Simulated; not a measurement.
# Pb2SrCr2, PBE: a self-consistent calculation at fixed positions

Program: an electronic-structure code (development build), plane waves with its own PAW datasets. The cell is a known structure type with other elements put in, then strained and with its atoms displaced. It was generated, and needn't be a real material.

## Input

Lengths are in Å, energies in eV and positions fractional. Keys for the starting density, mixing and convergence are left out.

```yaml
crystal:
  lattice:
    - [-0.051933, 4.349577, 0.0832]
    - [4.288831, -0.051933, 0.025914]
    - [2.085941, 2.044449, -5.18524]
  atoms:
    - { symbol: Pb, position: [0.364362, 0.341759, 0.229043] }
    - { symbol: Pb, position: [0.645343, 0.64247, 0.745717] }
    - { symbol: Sr, position: [0.999031, 0.974441, 0.063648] }
    - { symbol: Cr, position: [0.748014, 0.251302, 0.522624] }
    - { symbol: Cr, position: [0.29313, 0.756199, 0.49714] }
kpoints:
  mp_grid: { grid: [5, 5, 4], shift: [0.0, 0.0, 0.0] }
magnetization:
  spin_polarized: false
scf:
  occupations: { method: fermi_dirac }
  lower_state_search: "off"
hamiltonian:
  pseudopotentials: { kind: paw }
  xc: pbe
basis:
  ecutwfc: 420
```

## Result

- Free energy: -34106.5125 eV per cell, -6821.3025 eV per atom (its zero depends on the PAW datasets)
- Energy extrapolated to zero smearing: -34106.3793 eV per cell
- Valence electrons: 66
- k-points at the start of the run: 51
- Spin: not polarised

Electrons near each atom are the smooth valence density's integral over a sphere (radii in Å: Pb 1.40, Sr 1.40, Cr 1.40). The spheres may overlap, only waves up to 11 Å⁻¹ are summed, and the values aren't ionic charges.

| Atom | Electrons |
|---|---|
| Pb 1 | 12.63 |
| Pb 2 | 12.70 |
| Sr 3 | 8.24 |
| Cr 4 | 13.58 |
| Cr 5 | 13.62 |

Long-wave Fourier components of the smooth valence density, as its integral over the cell times exp(-iG·r), in electrons:

| h k l | d, Å | Re | Im |
|---|---|---|---|
| 0 0 1 | 5.237 | -16.2 | -1.32 |
| 1 0 0 | 4.071 | -9.19 | 0.82 |
| 0 1 0 | 3.986 | -4.74 | 0.43 |
| 1 0 1 | 3.959 | -8.32 | -3.36 |
| 0 1 1 | 3.950 | -8.47 | -3.63 |
| 1 -1 0 | 3.090 | 1.21 | 0.03 |
| 1 1 1 | 3.016 | 0.43 | 4.38 |
| 1 0 -1 | 2.775 | 17.9 | 0.27 |
| 0 1 -1 | 2.724 | 12.2 | 1.80 |
| 0 1 2 | 2.690 | 7.16 | -0.63 |
| 1 -1 -1 | 2.683 | 22.3 | -0.04 |
| 1 0 2 | 2.671 | 10.2 | -1.94 |
| 1 1 0 | 2.655 | 17.3 | -2.06 |
| 1 -1 1 | 2.640 | 20.0 | -4.86 |

This state isn't known to be the ground state.
